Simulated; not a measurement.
# COH4, r2SCAN: a self-consistent calculation at fixed positions

Program: an electronic-structure code (development build), plane waves with its own PAW datasets. The system is an isolated atom, molecule or cluster in a periodic box.

## Input

Lengths are in Å, energies in eV and positions fractional. Keys for the starting density, mixing and convergence are left out.

```yaml
crystal:
  lattice:
    - [9.618224, 0.0, 0.0]
    - [0.0, 10.561036, 0.0]
    - [0.0, 0.0, 9.494083]
  atoms:
    - { symbol: C, position: [0.47911857, 0.533712453, 0.496466603] }
    - { symbol: O, position: [0.594879202, 0.451357559, 0.469122091] }
    - { symbol: H, position: [0.428464982, 0.509742003, 0.589581984] }
    - { symbol: H, position: [0.52385491, 0.631045406, 0.51122807] }
    - { symbol: H, position: [0.405120798, 0.533417476, 0.410418016] }
    - { symbol: H, position: [0.550440393, 0.368954594, 0.47106722] }
kpoints:
  mp_grid: { grid: [1, 1, 1], shift: [0.0, 0.0, 0.0] }
magnetization:
  spin_polarized: false
scf:
  occupations: { method: gaussian, width: 0.0301 }
  lower_state_search: "off"
hamiltonian:
  pseudopotentials: { kind: paw }
  xc: r2scan
basis:
  ecutwfc: 500
```

## Result

- Free energy: -883.7698 eV per cell, -147.2950 eV per atom (its zero depends on the PAW datasets)
- Energy extrapolated to zero smearing: -883.7698 eV per cell
- Valence electrons: 14
- k-points at the start of the run: 1
- Spin: not polarised

Electrons near each atom are the smooth valence density's integral over a sphere (radii in Å: C 1.06, O 0.95, H 0.66). The spheres may overlap, only waves up to 11 Å⁻¹ are summed, and the values aren't ionic charges.

| Atom | Electrons |
|---|---|
| C 1 | 4.76 |
| O 2 | 5.96 |
| H 3 | 0.96 |
| H 4 | 0.85 |
| H 5 | 0.90 |
| H 6 | 1.06 |

Long-wave Fourier components of the smooth valence density, as its integral over the cell times exp(-iG·r), in electrons:

| h k l | d, Å | Re | Im |
|---|---|---|---|
| 0 1 0 | 10.561 | -12.6 | -0.66 |
| 1 0 0 | 9.618 | -12.0 | 2.43 |
| 0 0 1 | 9.494 | -13.0 | -1.34 |
| 1 1 0 | 7.111 | 12.1 | -1.78 |
| 1 -1 0 | 7.111 | 9.43 | -2.48 |
| 0 1 1 | 7.061 | 11.3 | 1.86 |
| 0 1 -1 | 7.061 | 12.1 | -0.57 |
| 1 0 1 | 6.757 | 11.7 | -1.35 |
| 1 0 -1 | 6.757 | 10.5 | -3.45 |
| 1 1 1 | 5.692 | -11.5 | 0.55 |
| 1 1 -1 | 5.692 | -11.0 | 2.98 |
| 1 -1 1 | 5.692 | -9.64 | 1.77 |
| 1 -1 -1 | 5.692 | -7.85 | 3.14 |
| 0 2 0 | 5.280 | 9.22 | 1.27 |

This state isn't known to be the ground state.
